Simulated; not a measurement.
# O, a composed functional: a self-consistent calculation at fixed positions

Program: an electronic-structure code (development build), plane waves with its own PAW datasets. The system is an isolated atom, molecule or cluster in a periodic box.

## Input

Lengths are in Å, energies in eV and positions fractional. Keys for the starting density, mixing and convergence are left out.

```yaml
crystal:
  lattice:
    - [9.019142, 0.0, 0.0]
    - [0.0, 9.469764, 0.0]
    - [0.0, 0.0, 8.870369]
  atoms:
    - { symbol: O, position: [0.5, 0.5, 0.5], spin: 2.0 }
kpoints:
  mp_grid: { grid: [1, 1, 1], shift: [0, 0, 0] }
magnetization:
  spin_polarized: true
scf:
  occupations: { method: fermi_dirac }
hamiltonian:
  pseudopotentials: { kind: paw }
  xc: { preset: r2scan0, exx: 0.259 }
basis:
  ecutwfc: 500
```

## Result

- Free energy: -563.0527 eV per cell, -563.0527 eV per atom (its zero depends on the PAW datasets)
- Valence electrons: 6
- Spin: collinear
- Total spin moment of the cell: about 2.0 μB

Electrons near each atom are the smooth valence density's integral over a sphere (radii in Å: O 0.95). The spheres may overlap, only waves up to 11 Å⁻¹ are summed, and the values aren't ionic charges. The spin moments are the program's own, from other spheres that don't overlap.

| Atom | Electrons | Spin moment, μB |
|---|---|---|
| O 1 | 5.05 | 2.00 |

Long-wave Fourier components of the smooth valence density, as its integral over the cell times exp(-iG·r), in electrons:

| h k l | d, Å | Re | Im |
|---|---|---|---|
| 0 1 0 | 9.470 | -5.76 | 0.00 |
| 1 0 0 | 9.019 | -5.75 | 0.00 |
| 0 0 1 | 8.870 | -5.77 | 0.00 |
| 1 1 0 | 6.531 | 5.58 | 0.00 |
| 1 -1 0 | 6.531 | 5.47 | 0.00 |
| 0 1 1 | 6.474 | 5.54 | 0.00 |
| 0 1 -1 | 6.474 | 5.54 | 0.00 |
| 1 0 1 | 6.324 | 5.53 | 0.00 |
| 1 0 -1 | 6.324 | 5.53 | 0.00 |
| 1 1 1 | 5.259 | -5.36 | 0.00 |
| 1 1 -1 | 5.259 | -5.36 | 0.00 |
| 1 -1 1 | 5.259 | -5.27 | 0.00 |
| 1 -1 -1 | 5.259 | -5.27 | 0.00 |
| 0 2 0 | 4.735 | 5.11 | 0.00 |

This state isn't known to be the ground state.
